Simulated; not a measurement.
# Bi4La2Au2, HSE06: a self-consistent calculation at fixed positions

Program: an electronic-structure code (development build), plane waves with its own PAW datasets. The cell is strained, with displaced atoms. It was generated, and needn't be a real material.

## Input

Lengths are in Å, energies in eV and positions fractional. Keys for the starting density, mixing and convergence are left out.

```yaml
crystal:
  lattice:
    - [4.497015, 0.029876, 0.025791]
    - [0.029876, 4.48487, 0.000229]
    - [0.055432, 0.000492, 9.458092]
  atoms:
    - { symbol: Bi, position: [0.272094, 0.26178, 0.808944] }
    - { symbol: Bi, position: [0.743585, 0.737804, 0.176338] }
    - { symbol: La, position: [0.752784, 0.727319, 0.769053] }
    - { symbol: La, position: [0.267017, 0.246419, 0.247701] }
    - { symbol: Bi, position: [0.71147, 0.237594, 0.496347] }
    - { symbol: Bi, position: [0.192602, 0.747054, 0.511142] }
    - { symbol: Au, position: [0.748598, 0.225889, 0.999954] }
    - { symbol: Au, position: [0.262064, 0.761043, 0.989203] }
kpoints:
  mp_grid: { grid: [3, 3, 1], shift: [0, 0, 0] }
magnetization:
  spin_polarized: false
scf:
  occupations: { method: fermi_dirac }
hamiltonian:
  pseudopotentials: { kind: paw }
  xc: hse06
basis:
  ecutwfc: 420
```

## Result

The hybrid ran on the mesh above. Its free energy and density were then corrected to a 4×4×2 mesh, by adding the change that a PBE run showed between the two meshes.

- Free energy: -88418.9653 eV per cell, -11052.3707 eV per atom (its zero depends on the PAW datasets)
- Valence electrons: 120
- k-points at the start of the run: 5
- Spin: not polarised

Electrons near each atom are the smooth valence density's integral over a sphere (radii in Å: Bi 1.40, La 1.40, Au 1.40). The spheres may overlap, only waves up to 11 Å⁻¹ are summed, and the values aren't ionic charges.

| Atom | Electrons |
|---|---|
| Bi 1 | 13.08 |
| Bi 2 | 13.08 |
| La 3 | 8.35 |
| La 4 | 8.28 |
| Bi 5 | 12.98 |
| Bi 6 | 12.98 |
| Au 7 | 18.06 |
| Au 8 | 18.06 |

Long-wave Fourier components of the smooth valence density, as its integral over the cell times exp(-iG·r), in electrons:

| h k l | d, Å | Re | Im |
|---|---|---|---|
| 0 0 1 | 9.458 | 20.7 | 2.34 |
| 0 0 2 | 4.729 | 24.3 | 1.13 |
| 1 0 0 | 4.497 | -2.61 | 0.60 |
| 0 1 0 | 4.485 | 1.51 | 0.12 |
| 1 0 1 | 4.079 | 5.51 | 1.31 |
| 0 1 -1 | 4.052 | -3.05 | 2.56 |
| 0 1 1 | 4.052 | 6.70 | 0.63 |
| 1 0 -1 | 4.043 | -11.7 | 1.17 |
| 1 0 2 | 3.278 | 13.0 | 0.52 |
| 0 1 -2 | 3.254 | -6.63 | 1.15 |
| 0 1 2 | 3.254 | 16.0 | 1.37 |
| 1 0 -2 | 3.240 | -10.1 | 2.90 |
| 1 1 0 | 3.197 | 15.1 | 6.62 |
| 1 -1 0 | 3.154 | -15.5 | -4.46 |

This state isn't known to be the ground state.
